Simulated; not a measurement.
# Zn12Sc, BLYP: a self-consistent calculation at fixed positions

Program: an electronic-structure code (development build), plane waves with its own PAW datasets. The cell is disordered. It was generated, and needn't be a real material.

## Input

Lengths are in Å, energies in eV and positions fractional. Keys for the starting density, mixing and convergence are left out.

```yaml
crystal:
  lattice:
    - [4.517757, -4.35382, -1.301579]
    - [1.800547, 5.218841, 0.13644]
    - [1.570588, -0.70431, 6.073905]
  atoms:
    - { symbol: Zn, position: [0.333254, 0.201529, 0.876538] }
    - { symbol: Zn, position: [0.629163, 0.296146, 0.584084] }
    - { symbol: Zn, position: [0.54739, 0.470106, 0.262979] }
    - { symbol: Zn, position: [0.488927, 0.692774, 0.831313] }
    - { symbol: Sc, position: [0.368726, 0.818048, 0.379543] }
    - { symbol: Zn, position: [0.811944, 0.99767, 0.503276] }
    - { symbol: Zn, position: [0.143374, 0.735055, 0.98841] }
    - { symbol: Zn, position: [0.13974, 0.340428, 0.168117] }
    - { symbol: Zn, position: [0.736551, 0.466294, 0.935931] }
    - { symbol: Zn, position: [0.229692, 0.202601, 0.508134] }
    - { symbol: Zn, position: [0.770785, 0.931278, 0.118016] }
    - { symbol: Zn, position: [0.980543, 0.708157, 0.632847] }
    - { symbol: Zn, position: [0.012491, 0.308877, 0.791693] }
kpoints:
  mp_grid: { grid: [3, 4, 3], shift: [0.0, 0.5, 0.0] }
magnetization:
  spin_polarized: false
scf:
  occupations: { method: fermi_dirac }
  lower_state_search: "off"
hamiltonian:
  pseudopotentials: { kind: paw }
  xc: blyp
basis:
  ecutwfc: 420
```

## Result

- Free energy: -42080.5340 eV per cell, -3236.9642 eV per atom (its zero depends on the PAW datasets)
- Energy extrapolated to zero smearing: -42080.4582 eV per cell
- Valence electrons: 155
- k-points at the start of the run: 18
- Spin: not polarised

Electrons near each atom are the smooth valence density's integral over a sphere (radii in Å: Zn 1.40, Sc 1.40). The spheres may overlap, only waves up to 11 Å⁻¹ are summed, and the values aren't ionic charges.

| Atom | Electrons |
|---|---|
| Zn 1 | 11.66 |
| Zn 2 | 11.65 |
| Zn 3 | 11.60 |
| Zn 4 | 11.34 |
| Sc 5 | 9.59 |
| Zn 6 | 11.58 |
| Zn 7 | 11.61 |
| Zn 8 | 11.58 |
| Zn 9 | 11.74 |
| Zn 10 | 11.76 |
| Zn 11 | 11.40 |
| Zn 12 | 11.57 |
| Zn 13 | 11.65 |

Long-wave Fourier components of the smooth valence density, as its integral over the cell times exp(-iG·r), in electrons:

| h k l | d, Å | Re | Im |
|---|---|---|---|
| 0 0 1 | 6.301 | 3.94 | 12.8 |
| 1 0 0 | 5.812 | 0.84 | -1.42 |
| 0 1 0 | 5.017 | -10.4 | -9.83 |
| 1 -1 0 | 4.959 | 14.2 | 1.33 |
| 1 0 1 | 4.409 | 1.36 | 4.29 |
| 1 0 -1 | 4.148 | 3.86 | -12.4 |
| 0 1 1 | 3.974 | -11.9 | 2.98 |
| 1 -1 1 | 3.950 | 11.7 | -5.78 |
| 0 1 -1 | 3.878 | -20.2 | 13.0 |
| 1 -1 -1 | 3.846 | -16.1 | 12.3 |
| 1 1 0 | 3.195 | -0.11 | 0.51 |
| 0 0 2 | 3.151 | 11.6 | 2.45 |
| 2 -1 0 | 3.150 | -8.98 | 9.42 |
| 1 1 1 | 2.908 | 2.54 | -13.8 |

This state isn't known to be the ground state.
